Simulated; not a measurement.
# YO, r2SCAN: a self-consistent calculation at fixed positions

Program: an electronic-structure code (development build), plane waves with its own PAW datasets. The system is an isolated atom, molecule or cluster in a periodic box.

## Input

Lengths are in Å, energies in eV and positions fractional. Keys for the starting density, mixing and convergence are left out.

```yaml
crystal:
  lattice:
    - [9.919453, 0.0, 0.0]
    - [0.0, 9.919453, 0.0]
    - [0.0, 0.0, 9.919453]
  atoms:
    - { symbol: "Y", position: [0.5, 0.5, 0.382370245], spin: 1.0 }
    - { symbol: O, position: [0.5, 0.5, 0.617629755], spin: 0.0 }
kpoints:
  mp_grid: { grid: [1, 1, 1], shift: [0.0, 0.0, 0.0] }
magnetization:
  spin_polarized: true
scf:
  occupations: { method: fermi_dirac }
hamiltonian:
  pseudopotentials: { kind: paw }
  xc: r2scan
basis:
  ecutwfc: 500
```

## Result

- Free energy: -4423.6396 eV per cell, -2211.8198 eV per atom (its zero depends on the PAW datasets)
- Energy extrapolated to zero smearing: -4423.6372 eV per cell
- Valence electrons: 17
- k-points at the start of the run: 1
- Spin: collinear
- Total spin moment of the cell: about 1.0 μB

Electrons near each atom are the smooth valence density's integral over a sphere (radii in Å: Y 1.40, O 0.95). The spheres may overlap, only waves up to 11 Å⁻¹ are summed, and the values aren't ionic charges. The spin moments are the program's own, from other spheres that don't overlap.

| Atom | Electrons | Spin moment, μB |
|---|---|---|
| Y 1 | 8.68 | 0.16 |
| O 2 | 5.37 | -0.20 |

Long-wave Fourier components of the smooth valence density, as its integral over the cell times exp(-iG·r), in electrons:

| h k l | d, Å | Re | Im |
|---|---|---|---|
| 0 0 1 | 9.919 | -11.7 | -1.97 |
| 0 1 0 | 9.919 | -15.9 | 0.00 |
| 1 0 0 | 9.919 | -15.9 | 0.00 |
| 0 1 1 | 7.014 | 11.1 | 1.71 |
| 0 1 -1 | 7.014 | 11.1 | -1.71 |
| 1 0 1 | 7.014 | 11.1 | 1.71 |
| 1 0 -1 | 7.014 | 11.1 | -1.71 |
| 1 1 0 | 7.014 | 15.0 | 0.00 |
| 1 -1 0 | 7.014 | 15.0 | 0.00 |
| 1 1 1 | 5.727 | -10.5 | -1.49 |
| 1 1 -1 | 5.727 | -10.5 | 1.49 |
| 1 -1 1 | 5.727 | -10.5 | -1.49 |
| 1 -1 -1 | 5.727 | -10.5 | 1.49 |
| 0 0 2 | 4.960 | 1.27 | 1.72 |

This state isn't known to be the ground state.
